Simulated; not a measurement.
# Cu2ZnSnS4, PBE with spin-orbit coupling: a self-consistent calculation at fixed positions

Program: an electronic-structure code (development build), plane waves with its own PAW datasets. The cell matches entry 4328658 of the Crystallography Open Database, at 1.033 times its volume per atom.

## Input

Lengths are in Å, energies in eV and positions fractional. Keys for the starting density, mixing and convergence are left out.

```yaml
crystal:
  lattice:
    - [0.0, 5.493115, 0.0]
    - [5.493115, 0.0, 0.0]
    - [2.746557, 2.746557, -5.483613]
  atoms:
    - { symbol: Cu, position: [0.0, 0.0, 0.0], spin: 1, spin_axis: [0.40872, 0.40872, -0.81603] }
    - { symbol: Cu, position: [0.75, 0.25, 0.5], spin: 1, spin_axis: [0.40872, 0.40872, -0.81603] }
    - { symbol: Zn, position: [0.25, 0.75, 0.5] }
    - { symbol: Sn, position: [0.5, 0.5, 0.0] }
    - { symbol: S, position: [0.37161, 0.88441, 0.74358] }
    - { symbol: S, position: [0.11559, 0.11519, 0.25642] }
    - { symbol: S, position: [0.88481, 0.37201, 0.74358] }
    - { symbol: S, position: [0.62799, 0.62839, 0.25642] }
kpoints:
  mp_grid: { grid: [4, 4, 4], shift: [0.0, 0.0, 0.0] }
magnetization:
  noncollinear: true
  spin_orbit: true
scf:
  occupations: { method: fermi_dirac }
hamiltonian:
  pseudopotentials: { kind: paw_fr }
  xc: pbe
basis:
  ecutwfc: 420
```

## Result

- Free energy: -26208.4537 eV per cell, -3276.0567 eV per atom (its zero depends on the PAW datasets)
- Energy extrapolated to zero smearing: -26208.4477 eV per cell
- Valence electrons: 88
- k-points at the start of the run: 64
- Spin: spinor wavefunctions, with every site's spin moment under 0.01 μB

Electrons near each atom are the smooth valence density's integral over a sphere (radii in Å: Cu 1.40, Zn 1.40, Sn 1.40, S 1.32). The spheres may overlap, only waves up to 11 Å⁻¹ are summed, and the values aren't ionic charges.

| Atom | Electrons |
|---|---|
| Cu 1 | 18.62 |
| Cu 2 | 18.62 |
| Zn 3 | 11.42 |
| Sn 4 | 12.36 |
| S 5 | 5.42 |
| S 6 | 5.42 |
| S 7 | 5.42 |
| S 8 | 5.42 |

Long-wave Fourier components of the smooth valence density, as its integral over the cell times exp(-iG·r), in electrons:

| h k l | d, Å | Re | Im |
|---|---|---|---|
| 0 0 1 | 5.484 | 0.16 | 0.00 |
| 0 1 0 | 4.912 | 6.58 | -6.77 |
| 1 0 0 | 4.912 | 6.58 | 6.77 |
| 0 1 1 | 4.912 | 6.58 | 6.77 |
| 1 0 1 | 4.912 | 6.58 | -6.77 |
| 1 -1 0 | 3.884 | 0.21 | 0.00 |
| 1 1 1 | 3.884 | 0.21 | 0.00 |
| 1 1 0 | 3.170 | 46.9 | -11.5 |
| 1 -1 1 | 3.170 | 46.9 | -11.5 |
| 1 -1 -1 | 3.170 | 46.9 | 11.5 |
| 1 1 2 | 3.170 | 46.9 | 11.5 |
| 0 1 -1 | 3.043 | 6.25 | 6.24 |
| 1 0 -1 | 3.043 | 6.25 | -6.24 |
| 0 1 2 | 3.043 | 6.25 | -6.24 |

This state isn't known to be the ground state.
